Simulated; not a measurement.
# Ca12O11, r2SCAN: a self-consistent calculation at fixed positions

Program: an electronic-structure code (development build), plane waves with its own PAW datasets. The cell is a crystal's, with a point defect. It was generated, and needn't be a real material.

## Input

Lengths are in Å, energies in eV and positions fractional. Keys for the starting density, mixing and convergence are left out.

```yaml
crystal:
  lattice:
    - [0.0, 4.7746968, 4.7746968]
    - [4.7746968, 0.0, 4.7746968]
    - [7.16204519, 7.16204519, 0.0]
  atoms:
    - { symbol: Ca, position: [0.0, 0.0, 0.0] }
    - { symbol: Ca, position: [0.0, 0.0, 0.333333333] }
    - { symbol: Ca, position: [0.000417844, 0.000417844, 0.666388104], spin: 0.1667 }
    - { symbol: Ca, position: [0.000417844, 0.499582156, 0.000278562], spin: 0.1667 }
    - { symbol: Ca, position: [0.0, 0.5, 0.333333333] }
    - { symbol: Ca, position: [0.000417844, 0.499582156, 0.666388104], spin: 0.1667 }
    - { symbol: Ca, position: [0.499582156, 0.000417844, 0.000278562], spin: 0.1667 }
    - { symbol: Ca, position: [0.5, 0.0, 0.333333333] }
    - { symbol: Ca, position: [0.499582156, 0.000417844, 0.666388104], spin: 0.1667 }
    - { symbol: Ca, position: [0.499582156, 0.499582156, 0.000278562], spin: 0.1667 }
    - { symbol: Ca, position: [0.5, 0.5, 0.333333333] }
    - { symbol: Ca, position: [0.5, 0.5, 0.666666667] }
    - { symbol: O, position: [0.25, 0.25, 0.166666667] }
    - { symbol: O, position: [0.25, 0.25, 0.5] }
    - { symbol: O, position: [0.25, 0.25, 0.833333333] }
    - { symbol: O, position: [0.25, 0.75, 0.166666667] }
    - { symbol: O, position: [0.25, 0.75, 0.5] }
    - { symbol: O, position: [0.25, 0.75, 0.833333333] }
    - { symbol: O, position: [0.75, 0.25, 0.166666667] }
    - { symbol: O, position: [0.75, 0.25, 0.5] }
    - { symbol: O, position: [0.75, 0.25, 0.833333333] }
    - { symbol: O, position: [0.75, 0.75, 0.166666667] }
    - { symbol: O, position: [0.75, 0.75, 0.5] }
kpoints:
  mp_grid: { grid: [3, 3, 2], shift: [0.5, 0.5, 0.5] }
magnetization:
  spin_polarized: true
scf:
  occupations: { method: fermi_dirac, width: 0.0125 }
hamiltonian:
  pseudopotentials: { kind: paw }
  xc: r2scan
basis:
  ecutwfc: 500
total_charge: 1
```

## Result

- Free energy: -28166.1610 eV per cell, -1224.6157 eV per atom (its zero depends on the PAW datasets)
- Energy extrapolated to zero smearing: -28166.1610 eV per cell
- Valence electrons: 185
- k-points at the start of the run: 6
- Spin: collinear
- Total spin moment of the cell: about 1.0 μB

Electrons near each atom are the smooth valence density's integral over a sphere (radii in Å: Ca 1.40, O 0.95). The spheres may overlap, only waves up to 11 Å⁻¹ are summed, and the values aren't ionic charges. The spin moments are the program's own, from other spheres that don't overlap.

| Atom | Electrons | Spin moment, μB |
|---|---|---|
| Ca 1 | 8.65 | 0.00 |
| Ca 2 | 8.64 | 0.00 |
| Ca 3 | 8.62 | 0.02 |
| Ca 4 | 8.62 | 0.02 |
| Ca 5 | 8.64 | 0.00 |
| Ca 6 | 8.62 | 0.02 |
| Ca 7 | 8.62 | 0.02 |
| Ca 8 | 8.64 | 0.00 |
| Ca 9 | 8.62 | 0.02 |
| Ca 10 | 8.62 | 0.02 |
| Ca 11 | 8.64 | 0.00 |
| Ca 12 | 8.65 | 0.00 |
| O 13 | 5.70 | 0.01 |
| O 14 | 5.70 | 0.01 |
| O 15 | 5.70 | 0.01 |
| O 16 | 5.70 | 0.01 |
| O 17 | 5.70 | 0.01 |
| O 18 | 5.70 | 0.01 |
| O 19 | 5.70 | 0.01 |
| O 20 | 5.70 | 0.01 |
| O 21 | 5.70 | 0.01 |
| O 22 | 5.70 | 0.01 |
| O 23 | 5.70 | 0.01 |

Long-wave Fourier components of the smooth valence density, as its integral over the cell times exp(-iG·r), in electrons:

| h k l | d, Å | Re | Im |
|---|---|---|---|
| 0 0 1 | 8.270 | -3.05 | -5.29 |
| 1 1 1 | 5.848 | 2.95 | 5.12 |
| 0 1 0 | 5.513 | 0.00 | -5.88 |
| 1 0 0 | 5.513 | 0.00 | -5.88 |
| 0 1 1 | 5.513 | 5.06 | -2.92 |
| 1 0 1 | 5.513 | 5.06 | -2.92 |
| 1 1 0 | 4.775 | 5.67 | 0.00 |
| 1 1 2 | 4.775 | -2.85 | 4.94 |
| 0 0 2 | 4.135 | 2.77 | -4.79 |
| 0 1 -1 | 4.011 | -4.65 | -2.69 |
| 1 0 -1 | 4.011 | -4.65 | -2.69 |
| 0 1 2 | 4.011 | 4.64 | 2.68 |
| 1 0 2 | 4.011 | 4.64 | 2.68 |
| 1 -1 0 | 3.376 | -4.90 | 0.00 |

This state isn't known to be the ground state.
